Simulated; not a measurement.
# S4Cu4, r2SCAN +U: a self-consistent calculation at fixed positions

Program: an electronic-structure code (development build), plane waves with its own PAW datasets. The cell is a known structure type with other elements put in, at an estimated volume. It was generated, and needn't be a real material.

## Input

Lengths are in Å, energies in eV and positions fractional. Keys for the starting density, mixing and convergence are left out.

```yaml
crystal:
  lattice:
    - [9.74758136, 0.0, 0.0]
    - [0.0, 3.6354415, 0.0]
    - [0.19919701, 0.0, 4.07284376]
  atoms:
    - { symbol: S, position: [0.16, 0.5, 0.482] }
    - { symbol: S, position: [0.84, 0.5, 0.518] }
    - { symbol: S, position: [0.34, 0.0, 0.018] }
    - { symbol: S, position: [0.66, 0.0, 0.982] }
    - { symbol: Cu, position: [0.384, 0.5, 0.621] }
    - { symbol: Cu, position: [0.616, 0.5, 0.379] }
    - { symbol: Cu, position: [0.116, 0.0, 0.879] }
    - { symbol: Cu, position: [0.884, 0.0, 0.121] }
kpoints:
  mp_grid: { grid: [2, 5, 5], shift: [0.5, 0.5, 0.0] }
magnetization:
  spin_polarized: false
scf:
  occupations: { method: fermi_dirac }
hamiltonian:
  pseudopotentials: { kind: paw }
  xc: r2scan
  hubbard:
    projectors: all-electron-ortho-atomic
    sites: [{ species: Cu, l: d, u: 4.34, j: 0.97 }]
basis:
  ecutwfc: 500
```

## Result

- Free energy: -30143.3417 eV per cell, -3767.9177 eV per atom (its zero depends on the PAW datasets)
- Energy extrapolated to zero smearing: -30143.2340 eV per cell
- Valence electrons: 100
- k-points at the start of the run: 15
- Spin: not polarised

Electrons near each atom are the smooth valence density's integral over a sphere (radii in Å: S 1.32, Cu 1.40). The spheres may overlap, only waves up to 11 Å⁻¹ are summed, and the values aren't ionic charges.

| Atom | Electrons |
|---|---|
| S 1 | 5.17 |
| S 2 | 5.17 |
| S 3 | 5.17 |
| S 4 | 5.17 |
| Cu 5 | 18.45 |
| Cu 6 | 18.45 |
| Cu 7 | 18.45 |
| Cu 8 | 18.45 |

Eigenvalues of the Hubbard occupation matrices (for one spin):

- Cu 5 3d: 0.94 0.96 0.98 0.99 0.99
- Cu 6 3d: 0.94 0.96 0.98 0.99 0.99
- Cu 7 3d: 0.94 0.96 0.98 0.99 0.99
- Cu 8 3d: 0.94 0.96 0.98 0.99 0.99

Long-wave Fourier components of the smooth valence density, as the integral over the cell of the density times exp(-iG·r), in electrons:

| h k l | d, Å | Re | Im |
|---|---|---|---|
| 2 0 0 | 4.868 | 0.15 | 0.00 |
| 1 0 1 | 3.824 | 54.7 | 0.00 |
| 1 0 -1 | 3.694 | -1.02 | 0.00 |
| 1 1 0 | 3.406 | 39.0 | 0.00 |
| 1 -1 0 | 3.406 | 39.0 | 0.00 |
| 0 1 1 | 2.712 | 48.4 | 0.00 |
| 0 1 -1 | 2.712 | 48.4 | 0.00 |
| 3 0 1 | 2.601 | 15.2 | 0.00 |
| 3 0 -1 | 2.480 | -45.2 | 0.00 |
| 4 0 0 | 2.434 | -55.2 | 0.00 |
| 3 1 0 | 2.421 | -23.9 | 0.00 |
| 3 -1 0 | 2.421 | -23.9 | 0.00 |
| 2 1 1 | 2.403 | 37.8 | 0.00 |
| 2 -1 1 | 2.403 | 37.8 | 0.00 |

This state isn't known to be the ground state.
